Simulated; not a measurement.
# Ca4Au4Pb2N, r2SCAN: a self-consistent calculation at fixed positions

Program: an electronic-structure code (development build), plane waves with its own PAW datasets. The cell is a crystal's, with a point defect. It was generated, and needn't be a real material.

## Input

Lengths are in Å, energies in eV and positions fractional. Keys for the starting density, mixing and convergence are left out.

```yaml
crystal:
  lattice:
    - [8.299308, 0.013138, 0.001054]
    - [0.013138, 8.287927, 0.009452]
    - [0.000502, 0.004498, 3.926688]
  atoms:
    - { symbol: Ca, position: [0.182779, 0.639066, 0.479711] }
    - { symbol: Ca, position: [0.319095, 0.195945, 0.432846] }
    - { symbol: Ca, position: [0.804031, 0.296363, 0.485181] }
    - { symbol: Ca, position: [0.666551, 0.818508, 0.478214] }
    - { symbol: Au, position: [0.609343, 0.111618, 0.967698] }
    - { symbol: Au, position: [0.884338, 0.625585, 0.001299] }
    - { symbol: Au, position: [0.382207, 0.896655, 0.980711] }
    - { symbol: Au, position: [0.143544, 0.387443, 0.000847] }
    - { symbol: Pb, position: [0.018624, 0.994869, 0.045884] }
    - { symbol: Pb, position: [0.501051, 0.503022, 0.013919] }
    - { symbol: "N", position: [0.997397, 0.876446, 0.423561] }
kpoints:
  mp_grid: { grid: [2, 2, 5], shift: [0.5, 0.0, 0.5] }
magnetization:
  spin_polarized: false
scf:
  occupations: { method: methfessel_paxton, width: 0.2492 }
  lower_state_search: "off"
hamiltonian:
  pseudopotentials: { kind: paw }
  xc: r2scan
basis:
  ecutwfc: 500
```

## Result

- Free energy: -84170.8814 eV per cell, -7651.8983 eV per atom (its zero depends on the PAW datasets)
- Energy extrapolated to zero smearing: -84170.8820 eV per cell
- Valence electrons: 149
- k-points at the start of the run: 10
- Spin: not polarised

Electrons near each atom are the smooth valence density's integral over a sphere (radii in Å: Ca 1.40, Au 1.40, Pb 1.40, N 1.02). The spheres may overlap, only waves up to 11 Å⁻¹ are summed, and the values aren't ionic charges.

| Atom | Electrons |
|---|---|
| Ca 1 | 8.46 |
| Ca 2 | 8.44 |
| Ca 3 | 8.34 |
| Ca 4 | 8.37 |
| Au 5 | 17.94 |
| Au 6 | 17.81 |
| Au 7 | 17.90 |
| Au 8 | 17.91 |
| Pb 9 | 12.52 |
| Pb 10 | 12.01 |
| N 11 | 4.94 |

Long-wave Fourier components of the smooth valence density, as its integral over the cell times exp(-iG·r), in electrons:

| h k l | d, Å | Re | Im |
|---|---|---|---|
| 1 0 0 | 8.299 | 0.49 | -4.29 |
| 0 1 0 | 8.288 | 3.45 | 2.36 |
| 1 1 0 | 5.874 | -18.7 | 8.88 |
| 1 -1 0 | 5.855 | -12.5 | -2.93 |
| 2 0 0 | 4.150 | 7.98 | -3.36 |
| 0 2 0 | 4.144 | 11.2 | 1.75 |
| 0 0 1 | 3.927 | 45.2 | -6.10 |
| 2 1 0 | 3.715 | -9.73 | 8.60 |
| 1 2 0 | 3.712 | 18.9 | -5.39 |
| 2 -1 0 | 3.706 | 26.4 | -7.54 |
| 1 -2 0 | 3.703 | -21.5 | -8.41 |
| 0 1 1 | 3.552 | 0.05 | -0.79 |
| 1 0 1 | 3.550 | -7.38 | -9.40 |
| 1 0 -1 | 3.549 | -2.01 | 2.26 |

This state isn't known to be the ground state.
